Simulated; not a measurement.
# ReW2Pt6, r2SCAN: a self-consistent calculation at fixed positions

Program: an electronic-structure code (development build), plane waves with its own PAW datasets. The cell is a known structure type with other elements put in, at an estimated volume. It was generated, and needn't be a real material.

## Input

Lengths are in Å, energies in eV and positions fractional. Keys for the starting density, mixing and convergence are left out.

```yaml
crystal:
  lattice:
    - [3.38691528, 5.86630574, 0.0]
    - [-3.38691528, 5.86630574, 0.0]
    - [0.0, 0.0, 5.27041173]
  atoms:
    - { symbol: Re, position: [0.0, 0.0, 0.0] }
    - { symbol: W, position: [0.6667, 0.6666, 0.703] }
    - { symbol: W, position: [0.3333, 0.3334, 0.297] }
    - { symbol: Pt, position: [0.3126, 0.8437, 0.2324] }
    - { symbol: Pt, position: [0.8437, 0.3126, 0.2324] }
    - { symbol: Pt, position: [0.8437, 0.8437, 0.2324] }
    - { symbol: Pt, position: [0.1563, 0.1563, 0.7676] }
    - { symbol: Pt, position: [0.1563, 0.6874, 0.7676] }
    - { symbol: Pt, position: [0.6874, 0.1563, 0.7676] }
kpoints:
  mp_grid: { grid: [3, 3, 4], shift: [0.0, 0.0, 0.0] }
magnetization:
  spin_polarized: false
scf:
  occupations: { method: fermi_dirac }
  lower_state_search: "off"
hamiltonian:
  pseudopotentials: { kind: paw }
  xc: r2scan
basis:
  ecutwfc: 500
```

## Result

- Free energy: -106874.8645 eV per cell, -11874.9849 eV per atom (its zero depends on the PAW datasets)
- Energy extrapolated to zero smearing: -106874.6369 eV per cell
- Valence electrons: 151
- k-points at the start of the run: 14
- Spin: not polarised

Electrons near each atom are the smooth valence density's integral over a sphere (radii in Å: Re 1.40, W 1.40, Pt 1.40). The spheres may overlap, only waves up to 11 Å⁻¹ are summed, and the values aren't ionic charges.

| Atom | Electrons |
|---|---|
| Re 1 | 15.67 |
| W 2 | 11.64 |
| W 3 | 11.64 |
| Pt 4 | 17.02 |
| Pt 5 | 17.02 |
| Pt 6 | 17.02 |
| Pt 7 | 17.02 |
| Pt 8 | 17.02 |
| Pt 9 | 17.02 |

Long-wave Fourier components of the smooth valence density, as its integral over the cell times exp(-iG·r), in electrons:

| h k l | d, Å | Re | Im |
|---|---|---|---|
| 0 1 0 | 5.866 | 23.8 | 0.00 |
| 1 0 0 | 5.866 | 23.8 | 0.00 |
| 1 1 0 | 5.866 | 23.8 | 0.00 |
| 0 0 1 | 5.270 | 15.7 | 0.00 |
| 0 1 1 | 3.921 | 19.2 | 0.00 |
| 0 1 -1 | 3.921 | 10.9 | 0.00 |
| 1 0 1 | 3.921 | 19.2 | 0.00 |
| 1 0 -1 | 3.921 | 10.9 | 0.00 |
| 1 1 1 | 3.921 | 10.9 | 0.00 |
| 1 1 -1 | 3.921 | 19.2 | 0.00 |
| 1 2 0 | 3.387 | 2.27 | 0.00 |
| 1 -1 0 | 3.387 | 2.27 | 0.00 |
| 2 1 0 | 3.387 | 2.27 | 0.00 |
| 0 2 0 | 2.933 | -30.2 | 0.00 |

This state isn't known to be the ground state.
